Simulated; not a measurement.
# Ru2Na2O4, r2SCAN +U: a self-consistent calculation at fixed positions

Program: an electronic-structure code (development build), plane waves with its own PAW datasets. The cell is disordered. It was generated, and needn't be a real material.

## Input

Lengths are in Å, energies in eV and positions fractional. Keys for the starting density, mixing and convergence are left out.

```yaml
crystal:
  lattice:
    - [4.614652, 0.054412, -0.558728]
    - [0.552326, 4.054013, 0.125662]
    - [0.124883, 0.061054, 5.098616]
  atoms:
    - { symbol: Ru, position: [0.190771, 0.409324, 0.9404] }
    - { symbol: Ru, position: [0.733791, 0.688005, 0.63284] }
    - { symbol: Na, position: [0.555182, 0.841597, 0.112043] }
    - { symbol: Na, position: [0.993455, 0.160563, 0.386319] }
    - { symbol: O, position: [0.277443, 0.778813, 0.664642] }
    - { symbol: O, position: [0.457338, 0.149431, 0.560922] }
    - { symbol: O, position: [0.749079, 0.173214, 0.775643] }
    - { symbol: O, position: [0.373482, 0.529278, 0.412016] }
kpoints:
  mp_grid: { grid: [4, 5, 4], shift: [0.0, 0.5, 0.0] }
magnetization:
  spin_polarized: false
scf:
  occupations: { method: fermi_dirac }
  lower_state_search: "off"
hamiltonian:
  pseudopotentials: { kind: paw }
  xc: r2scan
  hubbard:
    projectors: all-electron-ortho-atomic
    sites: [{ species: Ru, l: d, u: 1.83, j: 0.51 }]
basis:
  ecutwfc: 500
```

## Result

- Free energy: -17014.0567 eV per cell, -2126.7571 eV per atom (its zero depends on the PAW datasets)
- Energy extrapolated to zero smearing: -17013.9558 eV per cell
- Valence electrons: 74
- k-points at the start of the run: 42
- Spin: not polarised

Electrons near each atom are the smooth valence density's integral over a sphere (radii in Å: Ru 1.40, Na 1.40, O 0.95). The spheres may overlap, only waves up to 11 Å⁻¹ are summed, and the values aren't ionic charges.

| Atom | Electrons |
|---|---|
| Ru 1 | 14.93 |
| Ru 2 | 15.24 |
| Na 3 | 8.58 |
| Na 4 | 8.59 |
| O 5 | 5.57 |
| O 6 | 5.57 |
| O 7 | 5.56 |
| O 8 | 5.55 |

Eigenvalues of the Hubbard occupation matrices (for one spin):

- Ru 1 4d: 0.48 0.65 0.81 0.82 0.93
- Ru 2 4d: 0.42 0.52 0.72 0.89 0.94

Long-wave Fourier components of the smooth valence density, as the integral over the cell of the density times exp(-iG·r), in electrons:

| h k l | d, Å | Re | Im |
|---|---|---|---|
| 0 0 1 | 5.068 | -7.82 | 13.5 |
| 1 0 0 | 4.577 | -5.70 | -1.36 |
| 0 1 0 | 4.045 | -5.41 | 1.99 |
| 1 0 -1 | 3.586 | 6.16 | -7.83 |
| 1 1 0 | 3.280 | -10.7 | -2.63 |
| 0 1 1 | 3.259 | -7.36 | -7.70 |
| 1 0 1 | 3.235 | -3.05 | -7.56 |
| 0 1 -1 | 3.072 | -1.15 | 1.79 |
| 1 -1 0 | 2.831 | 5.24 | 19.7 |
| 1 1 -1 | 2.785 | -4.28 | 9.14 |
| 1 1 1 | 2.722 | -14.3 | 1.96 |
| 1 -1 -1 | 2.592 | -14.0 | 13.7 |
| 0 0 2 | 2.534 | 6.09 | -3.48 |
| 1 -1 1 | 2.367 | 1.19 | 6.70 |

This state isn't known to be the ground state.
